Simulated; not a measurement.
# Si4Cr4O12, PBE +U: a self-consistent calculation at fixed positions

Program: an electronic-structure code (development build), plane waves with its own PAW datasets. The cell is a known structure type with other elements put in, at an estimated volume. It was generated, and needn't be a real material.

## Input

Lengths are in Å, energies in eV and positions fractional. Keys for the starting density, mixing and convergence are left out.

```yaml
crystal:
  lattice:
    - [0.0, 7.94109865, 0.0]
    - [-2.2923996, 1.32351677, 4.38243852]
    - [2.2923996, 1.32351677, 4.38243852]
  atoms:
    - { symbol: Si, position: [0.42116, 0.73652, 0.73652], spin: 0.0 }
    - { symbol: Si, position: [0.92116, 0.23652, 0.23652], spin: 0.0 }
    - { symbol: Si, position: [0.07884, 0.76348, 0.76348], spin: 0.0 }
    - { symbol: Si, position: [0.57884, 0.26348, 0.26348], spin: 0.0 }
    - { symbol: Cr, position: [0.32015, 0.03955, 0.03955], spin: 3.0 }
    - { symbol: Cr, position: [0.82015, 0.53955, 0.53955], spin: 3.0 }
    - { symbol: Cr, position: [0.17985, 0.46045, 0.46045], spin: -3.0 }
    - { symbol: Cr, position: [0.67985, 0.96045, 0.96045], spin: -3.0 }
    - { symbol: O, position: [0.397665, 0.557805, 0.164505], spin: 0.0 }
    - { symbol: O, position: [0.897665, 0.057805, 0.664505], spin: 0.0 }
    - { symbol: O, position: [0.022265, 0.539905, 0.182405], spin: 0.0 }
    - { symbol: O, position: [0.522265, 0.039905, 0.682405], spin: 0.0 }
    - { symbol: O, position: [0.218915, 0.985755, 0.736555], spin: 0.0 }
    - { symbol: O, position: [0.718915, 0.485755, 0.236555], spin: 0.0 }
    - { symbol: O, position: [0.102335, 0.942195, 0.335495], spin: 0.0 }
    - { symbol: O, position: [0.602335, 0.442195, 0.835495], spin: 0.0 }
    - { symbol: O, position: [0.477735, 0.960095, 0.317595], spin: 0.0 }
    - { symbol: O, position: [0.977735, 0.460095, 0.817595], spin: 0.0 }
    - { symbol: O, position: [0.281085, 0.514245, 0.763445], spin: 0.0 }
    - { symbol: O, position: [0.781085, 0.014245, 0.263445], spin: 0.0 }
kpoints:
  mp_grid: { grid: [3, 5, 5], shift: [0.5, 0.0, 0.0] }
magnetization:
  spin_polarized: true
scf:
  occupations: { method: fermi_dirac }
hamiltonian:
  pseudopotentials: { kind: paw }
  xc: pbe
  hubbard:
    projectors: all-electron-ortho-atomic
    sites: [{ species: Cr, l: d, u_eff: 6.87 }]
total_charge: -1
basis:
  ecutwfc: 420
```

## Result

- Free energy: -22841.4157 eV per cell, -1142.0708 eV per atom (its zero depends on the PAW datasets)
- Energy extrapolated to zero smearing: -22841.3745 eV per cell
- Valence electrons: 145
- k-points at the start of the run: 38 (the crystal's symmetry wasn't imposed)
- Spin: collinear
- Total spin moment of the cell: about 1.0 μB

Electrons near each atom are the smooth valence density's integral over a sphere (radii in Å: Si 1.40, Cr 1.40, O 0.95). The spheres may overlap, only waves up to 11 Å⁻¹ are summed, and the values aren't ionic charges. The spin moments are the program's own, from other spheres that don't overlap.

| Atom | Electrons | Spin moment, μB |
|---|---|---|
| Si 1 | 7.37 | 0.00 |
| Si 2 | 7.37 | 0.00 |
| Si 3 | 7.39 | 0.01 |
| Si 4 | 7.38 | 0.01 |
| Cr 5 | 14.34 | 3.12 |
| Cr 6 | 14.52 | 3.37 |
| Cr 7 | 14.26 | -2.98 |
| Cr 8 | 14.26 | -2.97 |
| O 9 | 6.07 | 0.01 |
| O 10 | 6.06 | -0.01 |
| O 11 | 6.06 | 0.02 |
| O 12 | 6.06 | -0.02 |
| O 13 | 6.07 | -0.02 |
| O 14 | 6.06 | 0.02 |
| O 15 | 6.06 | -0.03 |
| O 16 | 6.06 | 0.02 |
| O 17 | 6.06 | 0.00 |
| O 18 | 6.06 | 0.00 |
| O 19 | 6.06 | 0.03 |
| O 20 | 6.06 | -0.01 |

Long-wave Fourier components of the smooth valence density, as its integral over the cell times exp(-iG·r), in electrons:

| h k l | d, Å | Re | Im |
|---|---|---|---|
| 1 0 0 | 7.602 | 0.07 | 0.10 |
| 1 1 1 | 4.385 | 0.16 | 0.09 |
| 0 1 1 | 4.382 | 20.9 | -0.16 |
| 0 1 0 | 4.063 | -0.11 | 0.07 |
| 0 0 1 | 4.063 | -0.12 | 0.01 |
| 1 1 0 | 3.801 | -17.3 | -0.21 |
| 1 0 1 | 3.801 | -17.3 | -0.15 |
| 2 0 0 | 3.801 | -17.3 | 0.21 |
| 1 -1 0 | 3.399 | -16.7 | -0.24 |
| 1 0 -1 | 3.399 | -16.7 | -0.34 |
| 2 1 1 | 3.399 | -16.7 | 0.23 |
| 1 -1 -1 | 3.396 | -0.03 | 0.14 |
| 2 0 1 | 2.982 | 0.06 | -0.12 |
| 2 1 0 | 2.982 | 0.02 | -0.10 |

This state isn't known to be the ground state.
